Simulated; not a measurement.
# Zn2F6SnPLiS4, r2SCAN: a self-consistent calculation at fixed positions

Program: an electronic-structure code (development build), plane waves with its own PAW datasets. The cell is a stack of two films. It was generated, and needn't be a real material.

## Input

Lengths are in Å, energies in eV and positions fractional. Keys for the starting density, mixing and convergence are left out.

```yaml
crystal:
  lattice:
    - [5.299139, -0.00335, -0.004266]
    - [2.652671, -4.907789, -0.004566]
    - [-0.007603, 0.004684, 9.460781]
  atoms:
    - { symbol: Zn, position: [0.544362, 0.707388, 0.158433] }
    - { symbol: F, position: [0.403414, 0.602612, 0.352597] }
    - { symbol: F, position: [0.512971, 0.368291, 0.0355] }
    - { symbol: F, position: [0.054162, 0.478983, 0.188425] }
    - { symbol: F, position: [0.03944, 0.115432, 0.365579] }
    - { symbol: F, position: [0.574535, 0.05383, 0.282959] }
    - { symbol: F, position: [0.032177, 0.939426, 0.12718] }
    - { symbol: Sn, position: [0.221535, 0.353689, 0.358108] }
    - { symbol: P, position: [0.165639, 0.983313, 0.680201] }
    - { symbol: Li, position: [0.846203, 0.627853, 0.813538] }
    - { symbol: S, position: [0.928063, 0.025929, 0.501122] }
    - { symbol: S, position: [0.524646, 0.69483, 0.619637] }
    - { symbol: S, position: [0.243583, 0.276727, 0.733292] }
    - { symbol: S, position: [0.968386, 0.957903, 0.864276] }
    - { symbol: Zn, position: [0.489197, 0.350336, 0.542523] }
kpoints:
  mp_grid: { grid: [4, 4, 2], shift: [0.0, 0.0, 0.0] }
magnetization:
  spin_polarized: false
scf:
  occupations: { method: fermi_dirac }
  lower_state_search: "off"
hamiltonian:
  pseudopotentials: { kind: paw }
  xc: r2scan
basis:
  ecutwfc: 500
```

## Result

- Free energy: -22132.5474 eV per cell, -1475.5032 eV per atom (its zero depends on the PAW datasets)
- Energy extrapolated to zero smearing: -22132.5456 eV per cell
- Valence electrons: 112
- k-points at the start of the run: 20
- Spin: not polarised

Electrons near each atom are the smooth valence density's integral over a sphere (radii in Å: Zn 1.40, F 0.96, Sn 1.40, P 1.39, Li 1.40, S 1.32). The spheres may overlap, only waves up to 11 Å⁻¹ are summed, and the values aren't ionic charges.

| Atom | Electrons |
|---|---|
| Zn 1 | 10.58 |
| F 2 | 6.79 |
| F 3 | 6.60 |
| F 4 | 6.80 |
| F 5 | 6.90 |
| F 6 | 6.74 |
| F 7 | 6.60 |
| Sn 8 | 13.19 |
| P 9 | 6.04 |
| Li 10 | 2.97 |
| S 11 | 6.29 |
| S 12 | 5.83 |
| S 13 | 5.67 |
| S 14 | 5.28 |
| Zn 15 | 12.04 |

Long-wave Fourier components of the smooth valence density, as its integral over the cell times exp(-iG·r), in electrons:

| h k l | d, Å | Re | Im |
|---|---|---|---|
| 0 0 1 | 9.461 | -16.0 | -26.6 |
| 0 1 0 | 4.906 | -6.57 | -10.8 |
| 0 0 2 | 4.730 | -8.72 | -4.59 |
| 1 1 0 | 4.665 | 10.2 | 6.35 |
| 1 0 0 | 4.660 | -9.99 | -15.6 |
| 0 1 -1 | 4.357 | 2.15 | 9.50 |
| 0 1 1 | 4.354 | 2.73 | 20.1 |
| 1 1 -1 | 4.187 | -0.65 | -8.40 |
| 1 0 -1 | 4.182 | 11.6 | 6.89 |
| 1 1 1 | 4.181 | -0.64 | -0.37 |
| 1 0 1 | 4.179 | 0.04 | 13.5 |
| 0 1 -2 | 3.407 | -16.5 | -12.4 |
| 0 1 2 | 3.404 | 8.55 | -5.84 |
| 1 1 -2 | 3.325 | 27.8 | 16.4 |

This state isn't known to be the ground state.
